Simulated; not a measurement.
# Lu2Ru4, PBEsol: a self-consistent calculation at fixed positions

Program: an electronic-structure code (development build), plane waves with its own PAW datasets. The cell is a known structure type with other elements put in, then strained and with its atoms displaced. It was generated, and needn't be a real material.

## Input

Lengths are in Å, energies in eV and positions fractional. Keys for the starting density, mixing and convergence are left out.

```yaml
crystal:
  lattice:
    - [-0.034242, 3.611695, 3.763559]
    - [3.688497, -0.023592, 3.752908]
    - [3.712285, 3.624832, -0.04738]
  atoms:
    - { symbol: Lu, position: [0.002839, 0.994728, 0.994701] }
    - { symbol: Lu, position: [0.238706, 0.264953, 0.249549] }
    - { symbol: Ru, position: [0.616128, 0.614579, 0.63669] }
    - { symbol: Ru, position: [0.113644, 0.650872, 0.614962] }
    - { symbol: Ru, position: [0.647004, 0.617177, 0.123801] }
    - { symbol: Ru, position: [0.624655, 0.115026, 0.611765] }
kpoints:
  mp_grid: { grid: [4, 4, 4], shift: [0.0, 0.5, 0.0] }
magnetization:
  spin_polarized: false
scf:
  occupations: { method: fermi_dirac, width: 0.0609 }
  lower_state_search: "off"
hamiltonian:
  pseudopotentials: { kind: paw }
  xc: pbesol
basis:
  ecutwfc: 420
```

## Result

- Free energy: -52490.6015 eV per cell, -8748.4336 eV per atom (its zero depends on the PAW datasets)
- Energy extrapolated to zero smearing: -52490.5590 eV per cell
- Valence electrons: 114
- k-points at the start of the run: 32
- Spin: not polarised

Electrons near each atom are the smooth valence density's integral over a sphere (radii in Å: Lu 1.40, Ru 1.40). The spheres may overlap, only waves up to 11 Å⁻¹ are summed, and the values aren't ionic charges.

| Atom | Electrons |
|---|---|
| Lu 1 | 23.03 |
| Lu 2 | 23.03 |
| Ru 3 | 15.36 |
| Ru 4 | 15.36 |
| Ru 5 | 15.34 |
| Ru 6 | 15.36 |

Long-wave Fourier components of the smooth valence density, as the integral over the cell of the density times exp(-iG·r), in electrons:

| h k l | d, Å | Re | Im |
|---|---|---|---|
| 0 0 1 | 4.314 | 2.44 | -2.85 |
| 1 0 0 | 4.293 | 5.74 | -1.95 |
| 0 1 0 | 4.279 | 2.08 | -1.32 |
| 1 1 1 | 4.242 | 3.32 | 4.09 |
| 1 1 0 | 3.781 | 0.67 | 0.81 |
| 0 1 1 | 3.717 | -3.50 | 2.96 |
| 1 0 1 | 3.630 | 0.77 | -1.25 |
| 1 0 -1 | 2.672 | 31.8 | 1.85 |
| 0 1 -1 | 2.632 | 31.1 | -2.44 |
| 1 2 1 | 2.631 | 31.4 | -5.12 |
| 2 1 1 | 2.606 | 31.0 | -0.54 |
| 1 -1 0 | 2.601 | 31.1 | -1.28 |
| 1 1 2 | 2.593 | 30.9 | 4.02 |
| 1 1 -1 | 2.284 | 21.5 | -26.7 |

This state isn't known to be the ground state.
